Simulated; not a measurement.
# F3Cr, a composed functional: a self-consistent calculation at fixed positions

Program: an electronic-structure code (development build), plane waves with its own PAW datasets. The cell is a known structure type with other elements put in, then strained and with its atoms displaced. It was generated, and needn't be a real material.

## Input

Lengths are in Å, energies in eV and positions fractional. Keys for the starting density, mixing and convergence are left out.

```yaml
crystal:
  lattice:
    - [3.830937, -0.058367, 0.058982]
    - [-0.058367, 3.829807, 0.016296]
    - [0.058982, 0.016296, 3.790481]
  atoms:
    - { symbol: F, position: [0.507511, 0.067959, 0.024992] }
    - { symbol: F, position: [0.977805, 0.499258, 0.044564] }
    - { symbol: F, position: [0.036561, 0.016361, 0.498086] }
    - { symbol: Cr, position: [0.938062, 0.991045, 0.083197], spin: 3.0 }
kpoints:
  mp_grid: { grid: [5, 5, 5], shift: [0, 0, 0] }
magnetization:
  spin_polarized: true
scf:
  occupations: { method: fermi_dirac }
hamiltonian:
  pseudopotentials: { kind: paw }
  xc:
    exchange: pbe
    correlation: pbe
    exx: { coeff: 0.438, omega: 0.133 }
basis:
  ecutwfc: 420
```

## Result

- Free energy: -5803.2372 eV per cell, -1450.8093 eV per atom (its zero depends on the PAW datasets)
- Energy extrapolated to zero smearing: -5803.2372 eV per cell
- Valence electrons: 35
- k-points at the start of the run: 63
- Spin: collinear
- Total spin moment of the cell: about 3.0 μB

Electrons near each atom are the smooth valence density's integral over a sphere (radii in Å: F 0.96, Cr 1.40). The spheres may overlap, only waves up to 11 Å⁻¹ are summed, and the values aren't ionic charges. The spin moments are the program's own, from other spheres that don't overlap.

| Atom | Electrons | Spin moment, μB |
|---|---|---|
| F 1 | 6.88 | 0.04 |
| F 2 | 6.84 | 0.02 |
| F 3 | 6.93 | 0.05 |
| Cr 4 | 15.02 | 2.14 |

Long-wave Fourier components of the smooth valence density, as its integral over the cell times exp(-iG·r), in electrons:

| h k l | d, Å | Re | Im |
|---|---|---|---|
| 0 1 0 | 3.828 | 15.8 | -2.62 |
| 1 0 0 | 3.828 | 15.5 | 3.69 |
| 0 0 1 | 3.789 | 14.7 | -7.88 |
| 1 -1 0 | 2.749 | 3.25 | -0.47 |
| 1 0 1 | 2.736 | 3.48 | 0.32 |
| 0 1 1 | 2.706 | 1.76 | -4.87 |
| 0 1 -1 | 2.681 | 1.97 | 2.48 |
| 1 1 0 | 2.666 | 2.80 | 3.65 |
| 1 0 -1 | 2.652 | -0.30 | 9.52 |
| 1 -1 1 | 2.242 | -6.06 | -1.24 |
| 1 1 1 | 2.210 | -4.91 | 4.06 |
| 1 -1 -1 | 2.209 | -7.55 | 2.14 |
| 1 1 -1 | 2.152 | -8.17 | 6.95 |
| 0 2 0 | 1.914 | 16.4 | -2.91 |

This state isn't known to be the ground state.
